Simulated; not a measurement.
# S4GaAlCd, LDA: a self-consistent calculation at fixed positions

Program: an electronic-structure code (development build), plane waves with its own PAW datasets. The cell is a known structure type with other elements put in, at an estimated volume, with no exact symmetry. It was generated, and needn't be a real material.

## Input

Lengths are in Å, energies in eV and positions fractional. Keys for the starting density, mixing and convergence are left out.

```yaml
crystal:
  lattice:
    - [3.82110037, -0.00078791, -0.03162136]
    - [-1.91123281, 3.32459972, 0.00199203]
    - [-0.10277981, -0.05186394, 12.29040445]
  atoms:
    - { symbol: S, position: [0.003637, 0.006361, 0.337484] }
    - { symbol: S, position: [0.338157, 0.656852, 0.105388] }
    - { symbol: Ga, position: [0.344376, 0.665291, 0.282303] }
    - { symbol: Al, position: [0.337858, 0.671849, 0.803092] }
    - { symbol: Cd, position: [0.008463, 0.001038, 0.540242] }
    - { symbol: S, position: [0.667318, 0.318568, 0.92179] }
    - { symbol: S, position: [0.335716, 0.678314, 0.60942] }
kpoints:
  mp_grid: { grid: [5, 5, 2], shift: [0.0, 0.5, 0.5] }
magnetization:
  spin_polarized: false
scf:
  occupations: { method: gaussian, width: 0.0396 }
  lower_state_search: "off"
hamiltonian:
  pseudopotentials: { kind: paw }
  xc: lda
basis:
  ecutwfc: 420
```

## Result

- Free energy: -15817.2753 eV per cell, -2259.6108 eV per atom (its zero depends on the PAW datasets)
- Energy extrapolated to zero smearing: -15817.2751 eV per cell
- Valence electrons: 60
- k-points at the start of the run: 25
- Spin: not polarised

Electrons near each atom are the smooth valence density's integral over a sphere (radii in Å: S 1.32, Ga 1.40, Al 1.40, Cd 1.40). The spheres may overlap, only waves up to 11 Å⁻¹ are summed, and the values aren't ionic charges.

| Atom | Electrons |
|---|---|
| S 1 | 5.45 |
| S 2 | 5.12 |
| Ga 3 | 12.44 |
| Al 4 | 1.80 |
| Cd 5 | 19.09 |
| S 6 | 5.01 |
| S 7 | 5.57 |

Long-wave Fourier components of the smooth valence density, as its integral over the cell times exp(-iG·r), in electrons:

| h k l | d, Å | Re | Im |
|---|---|---|---|
| 0 0 1 | 12.289 | -18.2 | -7.08 |
| 0 0 2 | 6.144 | 6.17 | -4.20 |
| 0 0 3 | 4.096 | -2.32 | 22.1 |
| 0 1 0 | 3.324 | 8.01 | 11.1 |
| 1 -1 0 | 3.313 | 8.22 | 11.4 |
| 1 0 0 | 3.312 | 7.04 | -11.8 |
| 0 1 -1 | 3.216 | -24.0 | -8.79 |
| 1 0 -1 | 3.213 | -7.25 | -0.76 |
| 1 -1 -1 | 3.207 | -24.7 | -6.45 |
| 0 1 1 | 3.202 | -7.07 | 1.22 |
| 1 -1 1 | 3.191 | -6.23 | 0.79 |
| 1 0 1 | 3.183 | -23.4 | 9.49 |
| 0 0 4 | 3.072 | 5.71 | -20.7 |
| 1 0 -2 | 2.938 | 17.2 | 11.4 |

This state isn't known to be the ground state.
